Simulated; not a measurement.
# Sc2H4Tl3Hg3, PBE: a self-consistent calculation at fixed positions

Program: an electronic-structure code (development build), plane waves with its own PAW datasets. The cell is a stack of two films. It was generated, and needn't be a real material.

## Input

Lengths are in Å, energies in eV and positions fractional. Keys for the starting density, mixing and convergence are left out.

```yaml
crystal:
  lattice:
    - [3.575847, -0.0509, -0.02652]
    - [0.899694, -3.245675, -0.045427]
    - [-0.137921, 0.217256, 18.750722]
  atoms:
    - { symbol: Sc, position: [0.95177, 0.672914, 0.062583] }
    - { symbol: Sc, position: [0.308958, 0.001837, 0.19121] }
    - { symbol: H, position: [0.299582, 0.004717, 0.09573] }
    - { symbol: H, position: [0.621458, 0.31976, 0.221468] }
    - { symbol: H, position: [0.618776, 0.325863, 0.026965] }
    - { symbol: H, position: [0.970112, 0.657649, 0.157775] }
    - { symbol: Tl, position: [0.171338, 0.873763, 0.43885] }
    - { symbol: Tl, position: [0.168865, 0.871332, 0.672865] }
    - { symbol: Tl, position: [0.159516, 0.899231, 0.913832] }
    - { symbol: Hg, position: [0.671125, 0.372122, 0.321583] }
    - { symbol: Hg, position: [0.643233, 0.375219, 0.556714] }
    - { symbol: Hg, position: [0.677683, 0.389521, 0.792837] }
kpoints:
  mp_grid: { grid: [5, 6, 1], shift: [0.0, 0.0, 0.0] }
magnetization:
  spin_polarized: false
scf:
  occupations: { method: fermi_dirac }
  lower_state_search: "off"
hamiltonian:
  pseudopotentials: { kind: paw }
  xc: pbe
basis:
  ecutwfc: 420
```

## Result

- Free energy: -80109.0025 eV per cell, -6675.7502 eV per atom (its zero depends on the PAW datasets)
- Energy extrapolated to zero smearing: -80108.9181 eV per cell
- Valence electrons: 125
- k-points at the start of the run: 16
- Spin: not polarised

Electrons near each atom are the smooth valence density's integral over a sphere (radii in Å: Sc 1.40, H 0.66, Tl 1.40, Hg 1.40). The spheres may overlap, only waves up to 11 Å⁻¹ are summed, and the values aren't ionic charges.

| Atom | Electrons |
|---|---|
| Sc 1 | 9.61 |
| Sc 2 | 9.68 |
| H 3 | 0.72 |
| H 4 | 0.70 |
| H 5 | 0.64 |
| H 6 | 0.72 |
| Tl 7 | 11.28 |
| Tl 8 | 11.28 |
| Tl 9 | 11.26 |
| Hg 10 | 18.61 |
| Hg 11 | 18.59 |
| Hg 12 | 18.56 |

Long-wave Fourier components of the smooth valence density, as its integral over the cell times exp(-iG·r), in electrons:

| h k l | d, Å | Re | Im |
|---|---|---|---|
| 0 0 1 | 18.745 | -12.3 | 4.47 |
| 0 0 2 | 9.373 | -6.58 | 4.67 |
| 0 0 3 | 6.248 | -3.82 | 1.55 |
| 0 0 4 | 4.686 | -1.55 | -19.3 |
| 0 0 5 | 3.749 | 0.39 | 10.9 |
| 1 0 0 | 3.432 | -5.92 | 11.0 |
| 1 0 -1 | 3.381 | 15.2 | -9.63 |
| 1 0 1 | 3.372 | 9.43 | -7.29 |
| 0 1 0 | 3.232 | -9.19 | -7.23 |
| 1 0 -2 | 3.231 | 17.6 | -5.35 |
| 1 0 2 | 3.215 | 4.21 | -10.3 |
| 0 1 -1 | 3.197 | 7.71 | 15.8 |
| 0 1 1 | 3.172 | 7.22 | 7.95 |
| 0 0 6 | 3.124 | -0.19 | 0.09 |

This state isn't known to be the ground state.
